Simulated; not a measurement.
# Co4Ta2, a composed functional: a self-consistent calculation at fixed positions

Program: an electronic-structure code (development build), plane waves with its own PAW datasets. The cell matches entry 1525074 of the Crystallography Open Database, at 1.021 times its volume per atom.

## Input

Lengths are in Å, energies in eV and positions fractional. Keys for the starting density, mixing and convergence are left out.

```yaml
crystal:
  lattice:
    - [0.0, 3.377849, 3.377849]
    - [3.377849, 0.0, 3.377849]
    - [3.377849, 3.377849, 0.0]
  atoms:
    - { symbol: Co, position: [0.625, 0.625, 0.625], spin: 3.0 }
    - { symbol: Co, position: [0.125, 0.625, 0.625], spin: -3.0 }
    - { symbol: Co, position: [0.625, 0.625, 0.125], spin: 3.0 }
    - { symbol: Co, position: [0.625, 0.125, 0.625], spin: -3.0 }
    - { symbol: Ta, position: [0.0, 0.0, 0.0] }
    - { symbol: Ta, position: [0.25, 0.25, 0.25] }
kpoints:
  mp_grid: { grid: [5, 5, 5], shift: [0, 0, 0] }
magnetization:
  spin_polarized: true
scf:
  occupations: { method: fermi_dirac, width: 0.0314 }
hamiltonian:
  pseudopotentials: { kind: paw }
  xc:
    exchange: pbe
    correlation: pbe
    exx: [{ coeff: 0.351, omega: 1.051 }, { coeff: 0.03 }]
basis:
  ecutwfc: 420
```

## Result

- Free energy: -40361.6179 eV per cell, -6726.9363 eV per atom (its zero depends on the PAW datasets)
- Energy extrapolated to zero smearing: -40361.6139 eV per cell
- Valence electrons: 94
- k-points at the start of the run: 27
- Spin: collinear
- Total spin moment of the cell: about 8.5 μB

Electrons near each atom are the smooth valence density's integral over a sphere (radii in Å: Co 1.39, Ta 1.40). The spheres may overlap, only waves up to 11 Å⁻¹ are summed, and the values aren't ionic charges. The spin moments are the program's own, from other spheres that don't overlap.

| Atom | Electrons | Spin moment, μB |
|---|---|---|
| Co 1 | 17.07 | 2.05 |
| Co 2 | 17.04 | 2.21 |
| Co 3 | 17.07 | 2.05 |
| Co 4 | 17.07 | 2.05 |
| Ta 5 | 11.35 | 0.29 |
| Ta 6 | 11.35 | 0.29 |

Long-wave Fourier components of the smooth valence density, as its integral over the cell times exp(-iG·r), in electrons:

| h k l | d, Å | Re | Im |
|---|---|---|---|
| 0 0 1 | 3.900 | -11.4 | 11.4 |
| 0 1 0 | 3.900 | -11.4 | 11.4 |
| 1 0 0 | 3.900 | -11.4 | 11.4 |
| 1 1 1 | 3.900 | -11.4 | -11.4 |
| 0 1 1 | 3.378 | 0.00 | 0.03 |
| 1 0 1 | 3.378 | 0.00 | -0.03 |
| 1 1 0 | 3.378 | 0.00 | -0.03 |
| 0 1 -1 | 2.389 | 9.42 | 0.00 |
| 1 0 -1 | 2.389 | 9.46 | 0.00 |
| 1 1 2 | 2.389 | 9.42 | 0.00 |
| 1 2 1 | 2.389 | 9.42 | 0.00 |
| 1 -1 0 | 2.389 | 9.46 | 0.00 |
| 2 1 1 | 2.389 | 9.46 | 0.00 |
| 0 1 2 | 2.037 | 17.2 | 17.2 |

This state isn't known to be the ground state.
